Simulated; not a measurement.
# CdSm, PBE: a self-consistent calculation at fixed positions

Program: an electronic-structure code (development build), plane waves with its own PAW datasets. The cell is a known structure type with other elements put in, at an estimated volume. It was generated, and needn't be a real material.

## Input

Lengths are in Å, energies in eV and positions fractional. Keys for the starting density, mixing and convergence are left out.

```yaml
crystal:
  lattice:
    - [3.66193, 0.0, 0.0]
    - [0.0, 3.66193, 0.0]
    - [0.0, 0.0, 3.66193]
  atoms:
    - { symbol: Cd, position: [0.0, 0.0, 0.0] }
    - { symbol: Sm, position: [0.5, 0.5, 0.5] }
kpoints:
  mp_grid: { grid: [5, 5, 5], shift: [0.5, 0.5, 0.5] }
magnetization:
  spin_polarized: false
scf:
  occupations: { method: fermi_dirac }
  lower_state_search: "off"
hamiltonian:
  pseudopotentials: { kind: paw }
  xc: pbe
basis:
  ecutwfc: 420
```

## Result

- Free energy: -16495.0193 eV per cell, -8247.5097 eV per atom (its zero depends on the PAW datasets)
- Energy extrapolated to zero smearing: -16494.6325 eV per cell
- Valence electrons: 36
- k-points at the start of the run: 10
- Spin: not polarised

Electrons near each atom are the smooth valence density's integral over a sphere (radii in Å: Cd 1.40, Sm 1.40). The spheres may overlap, only waves up to 11 Å⁻¹ are summed, and the values aren't ionic charges.

| Atom | Electrons |
|---|---|
| Cd 1 | 18.92 |
| Sm 2 | 13.76 |

Long-wave Fourier components of the smooth valence density, as its integral over the cell times exp(-iG·r), in electrons:

| h k l | d, Å | Re | Im |
|---|---|---|---|
| 0 0 1 | 3.662 | 4.91 | 0.00 |
| 0 1 0 | 3.662 | 4.91 | 0.00 |
| 1 0 0 | 3.662 | 4.91 | 0.00 |
| 0 1 1 | 2.589 | 19.4 | 0.00 |
| 0 1 -1 | 2.589 | 19.4 | 0.00 |
| 1 0 1 | 2.589 | 19.4 | 0.00 |
| 1 0 -1 | 2.589 | 19.4 | 0.00 |
| 1 1 0 | 2.589 | 19.4 | 0.00 |
| 1 -1 0 | 2.589 | 19.4 | 0.00 |
| 1 1 1 | 2.114 | 4.07 | 0.00 |
| 1 1 -1 | 2.114 | 4.07 | 0.00 |
| 1 -1 1 | 2.114 | 4.07 | 0.00 |
| 1 -1 -1 | 2.114 | 4.07 | 0.00 |
| 0 0 2 | 1.831 | 12.5 | 0.00 |

This state isn't known to be the ground state.
